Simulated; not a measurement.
# Ca4Cd2Sb4, r2SCAN: a self-consistent calculation at fixed positions

Program: an electronic-structure code (development build), plane waves with its own PAW datasets. The cell is a known structure type with other elements put in, at an estimated volume. It was generated, and needn't be a real material.

## Input

Lengths are in Å, energies in eV and positions fractional. Keys for the starting density, mixing and convergence are left out.

```yaml
crystal:
  lattice:
    - [4.48343, 0.0, 0.0]
    - [2.241715, -8.572718, 0.0]
    - [0.0, 0.0, -7.418336]
  atoms:
    - { symbol: Ca, position: [0.30024, 0.39952, 0.4339] }
    - { symbol: Ca, position: [0.69976, 0.60048, 0.9339] }
    - { symbol: Ca, position: [0.46813, 0.06374, 0.77097] }
    - { symbol: Ca, position: [0.53187, 0.93626, 0.27097] }
    - { symbol: Cd, position: [0.09918, 0.80164, 0.60716] }
    - { symbol: Cd, position: [0.90082, 0.19836, 0.10716] }
    - { symbol: Sb, position: [0.06407, 0.87186, 0.98353] }
    - { symbol: Sb, position: [0.93593, 0.12814, 0.48353] }
    - { symbol: Sb, position: [0.32003, 0.35994, 0.99999] }
    - { symbol: Sb, position: [0.67997, 0.64006, 0.49999] }
kpoints:
  mp_grid: { grid: [4, 2, 3], shift: [0.0, 0.5, 0.0] }
magnetization:
  spin_polarized: false
scf:
  occupations: { method: fermi_dirac }
  lower_state_search: "off"
hamiltonian:
  pseudopotentials: { kind: paw }
  xc: r2scan
basis:
  ecutwfc: 500
```

## Result

- Free energy: -49828.9649 eV per cell, -4982.8965 eV per atom (its zero depends on the PAW datasets)
- Energy extrapolated to zero smearing: -49828.9645 eV per cell
- Valence electrons: 140
- k-points at the start of the run: 8
- Spin: not polarised

Electrons near each atom are the smooth valence density's integral over a sphere (radii in Å: Ca 1.40, Cd 1.40, Sb 1.40). The spheres may overlap, only waves up to 11 Å⁻¹ are summed, and the values aren't ionic charges.

| Atom | Electrons |
|---|---|
| Ca 1 | 8.38 |
| Ca 2 | 8.38 |
| Ca 3 | 8.45 |
| Ca 4 | 8.45 |
| Cd 5 | 18.84 |
| Cd 6 | 18.84 |
| Sb 7 | 13.30 |
| Sb 8 | 13.30 |
| Sb 9 | 13.32 |
| Sb 10 | 13.32 |

Long-wave Fourier components of the smooth valence density, as the integral over the cell of the density times exp(-iG·r), in electrons:

| h k l | d, Å | Re | Im |
|---|---|---|---|
| 0 1 0 | 8.573 | 15.7 | 0.00 |
| 0 1 1 | 5.610 | -20.2 | -19.5 |
| 0 1 -1 | 5.610 | 20.2 | -19.5 |
| 1 0 0 | 4.338 | 19.3 | 0.00 |
| 1 1 0 | 4.338 | 19.3 | 0.00 |
| 0 2 0 | 4.286 | -16.8 | 0.00 |
| 1 0 1 | 3.744 | 9.48 | -2.43 |
| 1 0 -1 | 3.744 | -9.48 | -2.43 |
| 1 1 1 | 3.744 | -9.48 | 2.43 |
| 1 1 -1 | 3.744 | 9.48 | 2.43 |
| 0 2 1 | 3.711 | 0.68 | 14.6 |
| 0 2 -1 | 3.711 | -0.68 | 14.6 |
| 0 0 2 | 3.709 | 44.4 | -12.3 |
| 1 2 0 | 3.527 | 17.9 | 0.00 |

This state isn't known to be the ground state.
